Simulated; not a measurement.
# LuBiO4Br, PBE: a self-consistent calculation at fixed positions

Program: an electronic-structure code (development build), plane waves with its own PAW datasets. The cell is a crystal's, with a point defect. It was generated, and needn't be a real material.

## Input

Lengths are in Å, energies in eV and positions fractional. Keys for the starting density, mixing and convergence are left out.

```yaml
crystal:
  lattice:
    - [3.895774, -0.011958, 0.13745]
    - [-0.011958, 3.863936, 0.095921]
    - [0.326375, 0.227765, 8.797529]
  atoms:
    - { symbol: Lu, position: [0.995855, 0.985483, 0.995361] }
    - { symbol: Bi, position: [0.485986, 0.49785, 0.269962] }
    - { symbol: O, position: [0.485101, 0.021912, 0.853698] }
    - { symbol: O, position: [0.004757, 0.476268, 0.865116] }
    - { symbol: O, position: [0.522159, 0.000644, 0.150139] }
    - { symbol: O, position: [0.956112, 0.534091, 0.14171] }
    - { symbol: Br, position: [0.009128, 0.011089, 0.502157] }
kpoints:
  mp_grid: { grid: [5, 5, 2], shift: [0.5, 0.5, 0.0] }
magnetization:
  spin_polarized: false
scf:
  occupations: { method: cold, width: 0.0563 }
  lower_state_search: "off"
hamiltonian:
  pseudopotentials: { kind: paw }
  xc: pbe
total_charge: -2
basis:
  ecutwfc: 420
```

## Result

- Free energy: -32166.8320 eV per cell, -4595.2617 eV per atom (its zero depends on the PAW datasets)
- Energy extrapolated to zero smearing: -32166.8333 eV per cell
- Valence electrons: 73
- k-points at the start of the run: 26
- Spin: not polarised

Electrons near each atom are the smooth valence density's integral over a sphere (radii in Å: Lu 1.40, Bi 1.40, O 0.95, Br 1.40). The spheres may overlap, only waves up to 11 Å⁻¹ are summed, and the values aren't ionic charges.

| Atom | Electrons |
|---|---|
| Lu 1 | 23.31 |
| Bi 2 | 12.98 |
| O 3 | 5.52 |
| O 4 | 5.55 |
| O 5 | 5.77 |
| O 6 | 5.79 |
| Br 7 | 6.17 |

Long-wave Fourier components of the smooth valence density, as its integral over the cell times exp(-iG·r), in electrons:

| h k l | d, Å | Re | Im |
|---|---|---|---|
| 0 0 1 | 8.772 | 30.2 | -12.7 |
| 0 0 2 | 4.386 | 9.82 | 4.11 |
| 1 0 0 | 3.888 | 13.9 | 0.86 |
| 0 1 0 | 3.860 | 14.0 | 0.94 |
| 1 0 1 | 3.654 | 18.0 | 11.6 |
| 0 1 1 | 3.602 | 17.5 | 11.5 |
| 0 1 -1 | 3.468 | 13.9 | -7.66 |
| 1 0 -1 | 3.463 | 15.2 | -7.72 |
| 1 0 2 | 3.020 | 31.6 | -0.33 |
| 0 1 2 | 2.974 | 28.5 | 0.28 |
| 0 0 3 | 2.924 | 1.17 | 9.32 |
| 0 1 -2 | 2.827 | 23.2 | 2.61 |
| 1 0 -2 | 2.810 | 24.8 | 1.49 |
| 1 -1 0 | 2.752 | 9.47 | -2.15 |

This state isn't known to be the ground state.
